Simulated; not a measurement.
# RhIn8La2, PBE with spin-orbit coupling: a self-consistent calculation at fixed positions

Program: an electronic-structure code (development build), plane waves with its own PAW datasets. The cell is a crystal's, with a point defect. It was generated, and needn't be a real material.

## Input

Lengths are in Å, energies in eV and positions fractional. Keys for the starting density, mixing and convergence are left out.

```yaml
crystal:
  lattice:
    - [4.874806, -0.078071, 0.016881]
    - [-0.078071, 4.744961, -0.006454]
    - [0.044354, -0.016958, 12.440723]
  atoms:
    - { symbol: Rh, position: [0.989809, 0.0002, 0.992722] }
    - { symbol: In, position: [0.027437, 0.006877, 0.308923] }
    - { symbol: La, position: [0.985711, 0.994686, 0.698184] }
    - { symbol: In, position: [0.504574, 0.004556, 0.487115] }
    - { symbol: In, position: [0.977276, 0.487487, 0.492545] }
    - { symbol: In, position: [0.535022, 0.971414, 0.123919] }
    - { symbol: In, position: [0.973232, 0.463226, 0.116176] }
    - { symbol: In, position: [0.514504, 0.001554, 0.880909] }
    - { symbol: La, position: [0.974325, 0.511974, 0.887946] }
    - { symbol: In, position: [0.478011, 0.521754, 0.300232] }
    - { symbol: In, position: [0.538477, 0.504443, 0.703873] }
kpoints:
  mp_grid: { grid: [4, 4, 2], shift: [0.5, 0.0, 0.0] }
magnetization:
  noncollinear: true
  spin_orbit: true
scf:
  occupations: { method: fermi_dirac }
hamiltonian:
  pseudopotentials: { kind: paw_fr }
  xc: pbe
basis:
  ecutwfc: 420
```

## Result

- Free energy: -63715.5753 eV per cell, -5792.3250 eV per atom (its zero depends on the PAW datasets)
- Energy extrapolated to zero smearing: -63715.4830 eV per cell
- Valence electrons: 143
- k-points at the start of the run: 16
- Spin: spinor wavefunctions, with every site's spin moment under 0.01 μB

Electrons near each atom are the smooth valence density's integral over a sphere (radii in Å: Rh 1.40, In 1.40, La 1.40). The spheres may overlap, only waves up to 11 Å⁻¹ are summed, and the values aren't ionic charges.

| Atom | Electrons |
|---|---|
| Rh 1 | 16.41 |
| In 2 | 11.38 |
| La 3 | 8.28 |
| In 4 | 11.37 |
| In 5 | 11.37 |
| In 6 | 11.43 |
| In 7 | 11.52 |
| In 8 | 11.60 |
| La 9 | 8.52 |
| In 10 | 11.39 |
| In 11 | 11.52 |

Long-wave Fourier components of the smooth valence density, as its integral over the cell times exp(-iG·r), in electrons:

| h k l | d, Å | Re | Im |
|---|---|---|---|
| 0 0 1 | 12.441 | 11.5 | -4.61 |
| 0 0 2 | 6.220 | 7.52 | 4.37 |
| 1 0 0 | 4.873 | 8.10 | 8.69 |
| 0 1 0 | 4.743 | 14.2 | 0.29 |
| 1 0 1 | 4.548 | 7.83 | -0.20 |
| 1 0 -1 | 4.527 | 16.7 | 7.50 |
| 0 1 -1 | 4.436 | 16.0 | 1.34 |
| 0 1 1 | 4.428 | 15.7 | -0.34 |
| 0 0 3 | 4.147 | 1.88 | -3.46 |
| 1 0 2 | 3.849 | 22.2 | 1.88 |
| 1 0 -2 | 3.823 | 12.6 | 3.39 |
| 0 1 -2 | 3.776 | 16.0 | -9.75 |
| 0 1 2 | 3.767 | 14.3 | 5.37 |
| 1 -1 0 | 3.455 | -4.78 | 3.28 |

This state isn't known to be the ground state.
